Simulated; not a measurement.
# La3Sn7Pb2, r2SCAN: a self-consistent calculation at fixed positions

Program: an electronic-structure code (development build), plane waves with its own PAW datasets. The cell is a known structure type with other elements put in, then strained and with its atoms displaced. It was generated, and needn't be a real material.

## Input

Lengths are in Å, energies in eV and positions fractional. Keys for the starting density, mixing and convergence are left out.

```yaml
crystal:
  lattice:
    - [4.831773, -0.016793, -0.038744]
    - [2.466376, -14.529841, -0.126234]
    - [0.038828, -0.035621, -4.865619]
  atoms:
    - { symbol: La, position: [0.156507, 0.6368, 0.008936] }
    - { symbol: La, position: [0.823302, 0.376351, 0.99969] }
    - { symbol: Sn, position: [0.108352, 0.812459, 0.52671] }
    - { symbol: Sn, position: [0.885892, 0.181777, 0.512415] }
    - { symbol: La, position: [0.479781, 0.996476, 0.482114] }
    - { symbol: Sn, position: [0.003099, 0.002439, 0.995112] }
    - { symbol: Sn, position: [0.283369, 0.440204, 0.50283] }
    - { symbol: Sn, position: [0.699337, 0.556075, 0.537508] }
    - { symbol: Sn, position: [0.403032, 0.172408, 0.993763] }
    - { symbol: Sn, position: [0.596715, 0.823232, 0.04084] }
    - { symbol: Pb, position: [0.369441, 0.249392, 0.491881] }
    - { symbol: Pb, position: [0.602344, 0.754615, 0.460706] }
kpoints:
  mp_grid: { grid: [4, 2, 4], shift: [0.0, 0.0, 0.5] }
magnetization:
  spin_polarized: false
scf:
  occupations: { method: fermi_dirac }
  lower_state_search: "off"
hamiltonian:
  pseudopotentials: { kind: paw }
  xc: r2scan
basis:
  ecutwfc: 500
```

## Result

- Free energy: -84903.1491 eV per cell, -7075.2624 eV per atom (its zero depends on the PAW datasets)
- Energy extrapolated to zero smearing: -84903.0391 eV per cell
- Valence electrons: 159
- k-points at the start of the run: 16
- Spin: not polarised

Electrons near each atom are the smooth valence density's integral over a sphere (radii in Å: La 1.40, Sn 1.40, Pb 1.40). The spheres may overlap, only waves up to 11 Å⁻¹ are summed, and the values aren't ionic charges.

| Atom | Electrons |
|---|---|
| La 1 | 8.13 |
| La 2 | 8.12 |
| Sn 3 | 12.52 |
| Sn 4 | 12.43 |
| La 5 | 8.20 |
| Sn 6 | 12.15 |
| Sn 7 | 12.34 |
| Sn 8 | 12.32 |
| Sn 9 | 12.39 |
| Sn 10 | 12.62 |
| Pb 11 | 12.51 |
| Pb 12 | 12.71 |

Long-wave Fourier components of the smooth valence density, as its integral over the cell times exp(-iG·r), in electrons:

| h k l | d, Å | Re | Im |
|---|---|---|---|
| 0 1 0 | 14.520 | 8.09 | 0.68 |
| 0 2 0 | 7.260 | -17.2 | 0.16 |
| 0 0 1 | 4.865 | -25.0 | -0.88 |
| 0 3 0 | 4.840 | -25.1 | -3.75 |
| 1 1 0 | 4.771 | -8.22 | -2.14 |
| 1 0 0 | 4.761 | -11.6 | -2.10 |
| 0 1 1 | 4.633 | 19.2 | -2.35 |
| 0 1 -1 | 4.593 | 12.3 | 3.32 |
| 1 2 0 | 4.335 | 16.0 | 0.21 |
| 1 -1 0 | 4.311 | 14.2 | -0.21 |
| 0 2 1 | 4.069 | 12.5 | 2.55 |
| 0 2 -1 | 4.014 | 6.46 | -5.54 |
| 1 3 0 | 3.727 | 12.2 | -3.55 |
| 1 -2 0 | 3.702 | 9.59 | 1.91 |

This state isn't known to be the ground state.
